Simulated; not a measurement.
# N4Be4Ca2, LDA: a self-consistent calculation at fixed positions

Program: an electronic-structure code (development build), plane waves with its own PAW datasets. The cell is strained, with displaced atoms. It was generated, and needn't be a real material.

## Input

Lengths are in Å, energies in eV and positions fractional. Keys for the starting density, mixing and convergence are left out.

```yaml
crystal:
  lattice:
    - [-2.852202, 2.779138, 3.43333]
    - [2.830585, -2.779698, 3.416308]
    - [2.858828, 2.786324, -3.433783]
  atoms:
    - { symbol: "N", position: [0.32336, 0.851486, 0.170474] }
    - { symbol: "N", position: [0.836624, 0.68458, 0.49569] }
    - { symbol: "N", position: [0.624303, 0.130205, 0.798423] }
    - { symbol: "N", position: [0.163443, 0.328053, 0.499281] }
    - { symbol: Be, position: [0.923661, 0.393038, 0.286577] }
    - { symbol: Be, position: [0.387932, 0.152126, 0.512722] }
    - { symbol: Be, position: [0.148191, 0.630366, 0.73912] }
    - { symbol: Be, position: [0.615049, 0.885913, 0.516839] }
    - { symbol: Ca, position: [0.274557, 0.221242, 0.003921] }
    - { symbol: Ca, position: [0.752529, 0.723379, 0.997847] }
kpoints:
  mp_grid: { grid: [4, 4, 5], shift: [0.0, 0.5, 0.5] }
magnetization:
  spin_polarized: false
scf:
  occupations: { method: fermi_dirac }
  lower_state_search: "off"
hamiltonian:
  pseudopotentials: { kind: paw }
  xc: lda
basis:
  ecutwfc: 420
```

## Result

- Free energy: -5404.1411 eV per cell, -540.4141 eV per atom (its zero depends on the PAW datasets)
- Energy extrapolated to zero smearing: -5404.1411 eV per cell
- Valence electrons: 48
- k-points at the start of the run: 40
- Spin: not polarised

Electrons near each atom are the smooth valence density's integral over a sphere (radii in Å: N 1.02, Be 1.31, Ca 1.40). The spheres may overlap, only waves up to 11 Å⁻¹ are summed, and the values aren't ionic charges.

| Atom | Electrons |
|---|---|
| N 1 | 4.97 |
| N 2 | 4.94 |
| N 3 | 5.08 |
| N 4 | 5.16 |
| Be 5 | 3.70 |
| Be 6 | 4.28 |
| Be 7 | 3.60 |
| Be 8 | 4.10 |
| Ca 9 | 8.59 |
| Ca 10 | 8.55 |

Long-wave Fourier components of the smooth valence density, as the integral over the cell of the density times exp(-iG·r), in electrons:

| h k l | d, Å | Re | Im |
|---|---|---|---|
| 1 0 -1 | 4.390 | -0.80 | 0.79 |
| 0 1 0 | 4.363 | 1.80 | 0.44 |
| 0 1 -1 | 4.320 | 0.33 | 0.07 |
| 1 0 0 | 4.319 | -1.57 | -1.11 |
| 0 0 1 | 3.983 | 6.47 | 0.32 |
| 1 -1 0 | 3.974 | 7.57 | -3.99 |
| 1 1 -1 | 3.425 | 6.05 | -1.02 |
| 1 -1 -1 | 2.845 | 4.77 | -2.82 |
| 1 -1 1 | 2.783 | 3.77 | -3.72 |
| 1 1 -2 | 2.603 | -13.7 | -0.52 |
| 2 0 -1 | 2.600 | -13.7 | 0.43 |
| 1 1 0 | 2.591 | -15.3 | -0.12 |
| 0 2 -1 | 2.589 | -12.1 | -3.89 |
| 1 0 -2 | 2.382 | 7.53 | -0.46 |

This state isn't known to be the ground state.
